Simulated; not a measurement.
# PdLu, r2SCAN: a self-consistent calculation at fixed positions

Program: an electronic-structure code (development build), plane waves with its own PAW datasets. The cell is a slab in vacuum. It was generated, and needn't be a real material.

## Input

Lengths are in Å, energies in eV and positions fractional. Keys for the starting density, mixing and convergence are left out.

```yaml
crystal:
  lattice:
    - [3.477872, 0.0, 0.0]
    - [-0.120705, 3.243593, 0.0]
    - [0.0, 0.0, 18.63199632]
  atoms:
    - { symbol: Pd, position: [0.903766, 0.043851, 0.45620447] }
    - { symbol: Lu, position: [0.617073, 0.537973, 0.54379553] }
kpoints:
  mp_grid: { grid: [5, 6, 1], shift: [0.0, 0.0, 0.0] }
magnetization:
  spin_polarized: false
scf:
  occupations: { method: fermi_dirac }
  lower_state_search: "off"
hamiltonian:
  pseudopotentials: { kind: paw }
  xc: r2scan
efield:
  axis: 3
  dipole_correction: true
  amplitude: -0.199
basis:
  ecutwfc: 500
```

## Result

- Free energy: -21728.4142 eV per cell, -10864.2071 eV per atom (its zero depends on the PAW datasets)
- Energy extrapolated to zero smearing: -21728.3861 eV per cell
- Valence electrons: 43
- k-points at the start of the run: 16
- Spin: not polarised

Electrons near each atom are the smooth valence density's integral over a sphere (radii in Å: Pd 1.40, Lu 1.40). The spheres may overlap, only waves up to 11 Å⁻¹ are summed, and the values aren't ionic charges.

| Atom | Electrons |
|---|---|
| Pd 1 | 17.31 |
| Lu 2 | 22.99 |

Long-wave Fourier components of the smooth valence density, as its integral over the cell times exp(-iG·r), in electrons:

| h k l | d, Å | Re | Im |
|---|---|---|---|
| 0 0 1 | 18.632 | -40.9 | 1.88 |
| 0 0 2 | 9.316 | 34.8 | -3.44 |
| 0 0 3 | 6.211 | -26.3 | 4.55 |
| 0 0 4 | 4.658 | 16.4 | -5.25 |
| 0 0 5 | 3.726 | -6.66 | 5.58 |
| 1 0 0 | 3.475 | -3.06 | 19.8 |
| 1 0 1 | 3.417 | 1.60 | -25.3 |
| 1 0 -1 | 3.417 | 4.29 | -12.4 |
| 1 0 2 | 3.256 | -0.04 | 28.5 |
| 1 0 -2 | 3.256 | -5.18 | 4.21 |
| 0 1 0 | 3.244 | -5.41 | 0.85 |
| 0 1 1 | 3.196 | 3.19 | -8.59 |
| 0 1 -1 | 3.196 | 7.21 | 6.95 |
| 0 0 6 | 3.105 | -2.06 | -5.54 |

This state isn't known to be the ground state.
